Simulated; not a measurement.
# Fe2K2S4, PBE: a self-consistent calculation at fixed positions

Program: an electronic-structure code (development build), plane waves with its own PAW datasets. The cell is strained, with displaced atoms. It was generated, and needn't be a real material.

## Input

Lengths are in Å, energies in eV and positions fractional. Keys for the starting density, mixing and convergence are left out.

```yaml
crystal:
  lattice:
    - [3.554279, 5.67277, -0.00077]
    - [3.555657, -5.673634, 0.000401]
    - [2.132958, 0.000255, -4.976667]
  atoms:
    - { symbol: Fe, position: [0.985747, 0.976707, 0.721831] }
    - { symbol: Fe, position: [0.025182, 0.010919, 0.24768] }
    - { symbol: K, position: [0.345088, 0.636842, 0.741038] }
    - { symbol: K, position: [0.66375, 0.367113, 0.228717] }
    - { symbol: S, position: [0.309418, 0.116394, 0.899571] }
    - { symbol: S, position: [0.917874, 0.686535, 0.619697] }
    - { symbol: S, position: [0.707524, 0.950433, 0.119693] }
    - { symbol: S, position: [0.093626, 0.295452, 0.3925] }
kpoints:
  mp_grid: { grid: [3, 3, 4], shift: [0.0, 0.0, 0.5] }
magnetization:
  spin_polarized: false
scf:
  occupations: { method: fermi_dirac }
  lower_state_search: "off"
hamiltonian:
  pseudopotentials: { kind: paw }
  xc: pbe
basis:
  ecutwfc: 420
```

## Result

- Free energy: -15649.6072 eV per cell, -1956.2009 eV per atom (its zero depends on the PAW datasets)
- Energy extrapolated to zero smearing: -15649.4534 eV per cell
- Valence electrons: 74
- k-points at the start of the run: 18
- Spin: not polarised

Electrons near each atom are the smooth valence density's integral over a sphere (radii in Å: Fe 1.40, K 1.40, S 1.32). The spheres may overlap, only waves up to 11 Å⁻¹ are summed, and the values aren't ionic charges.

| Atom | Electrons |
|---|---|
| Fe 1 | 16.07 |
| Fe 2 | 16.20 |
| K 3 | 7.81 |
| K 4 | 7.83 |
| S 5 | 5.34 |
| S 6 | 5.48 |
| S 7 | 5.25 |
| S 8 | 5.44 |

Long-wave Fourier components of the smooth valence density, as its integral over the cell times exp(-iG·r), in electrons:

| h k l | d, Å | Re | Im |
|---|---|---|---|
| 1 -1 0 | 5.673 | 28.5 | -1.89 |
| 0 1 0 | 5.664 | 23.8 | -0.70 |
| 1 0 0 | 5.662 | 25.7 | -0.86 |
| 0 0 1 | 4.977 | -1.56 | -0.34 |
| 0 1 1 | 4.596 | -10.3 | -3.86 |
| 1 0 1 | 4.596 | 0.04 | 0.71 |
| 1 -1 1 | 3.741 | -5.09 | -0.88 |
| 1 -1 -1 | 3.741 | 0.61 | -1.38 |
| 1 1 1 | 3.418 | -8.60 | -0.54 |
| 1 -2 0 | 3.274 | 31.1 | -0.38 |
| 2 -1 0 | 3.273 | 31.9 | -4.19 |
| 1 1 0 | 3.267 | 25.0 | 0.69 |
| 0 1 -1 | 3.231 | 15.5 | -0.72 |
| 1 0 -1 | 3.231 | -15.0 | 0.94 |

This state isn't known to be the ground state.
